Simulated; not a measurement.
# La2Si2, a composed functional: a self-consistent calculation at fixed positions

Program: an electronic-structure code (development build), plane waves with its own PAW datasets. The cell is a known structure type with other elements put in, at an estimated volume. It was generated, and needn't be a real material.

## Input

Lengths are in Å, energies in eV and positions fractional. Keys for the starting density, mixing and convergence are left out.

```yaml
crystal:
  lattice:
    - [4.76512, 0.0, 0.0]
    - [2.38256, -5.680651, 0.0]
    - [0.0, 0.0, -4.253861]
  atoms:
    - { symbol: La, position: [0.132, 0.736, 0.75] }
    - { symbol: La, position: [0.868, 0.264, 0.25] }
    - { symbol: Si, position: [0.422, 0.156, 0.75] }
    - { symbol: Si, position: [0.578, 0.844, 0.25] }
kpoints:
  mp_grid: { grid: [4, 3, 4], shift: [0.0, 0.5, 0.5] }
magnetization:
  spin_polarized: false
scf:
  occupations: { method: fermi_dirac }
  lower_state_search: "off"
hamiltonian:
  pseudopotentials: { kind: paw }
  xc: { exchange: rpw86, correlation: none }
basis:
  ecutwfc: 420
```

## Result

- Free energy: -13711.3341 eV per cell, -3427.8335 eV per atom (its zero depends on the PAW datasets)
- Energy extrapolated to zero smearing: -13711.2708 eV per cell
- Valence electrons: 30
- k-points at the start of the run: 14
- Spin: not polarised

Electrons near each atom are the smooth valence density's integral over a sphere (radii in Å: La 1.40, Si 1.40). The spheres may overlap, only waves up to 11 Å⁻¹ are summed, and the values aren't ionic charges.

| Atom | Electrons |
|---|---|
| La 1 | 8.18 |
| La 2 | 8.18 |
| Si 3 | 3.20 |
| Si 4 | 3.20 |

Long-wave Fourier components of the smooth valence density, as its integral over the cell times exp(-iG·r), in electrons:

| h k l | d, Å | Re | Im |
|---|---|---|---|
| 0 1 0 | 5.681 | 1.84 | 0.00 |
| 1 0 0 | 4.394 | 4.77 | 0.00 |
| 1 1 0 | 4.394 | 4.77 | 0.00 |
| 0 1 1 | 3.405 | -6.91 | 0.00 |
| 0 1 -1 | 3.405 | 6.91 | 0.00 |
| 1 0 1 | 3.056 | 7.14 | 0.00 |
| 1 0 -1 | 3.056 | -7.14 | 0.00 |
| 1 1 1 | 3.056 | -7.14 | 0.00 |
| 1 1 -1 | 3.056 | 7.14 | 0.00 |
| 1 2 0 | 2.965 | -6.26 | 0.00 |
| 1 -1 0 | 2.965 | -6.25 | 0.00 |
| 0 2 0 | 2.840 | -7.97 | 0.00 |
| 1 2 1 | 2.432 | -4.01 | 0.00 |
| 1 2 -1 | 2.432 | 4.01 | 0.00 |

This state isn't known to be the ground state.
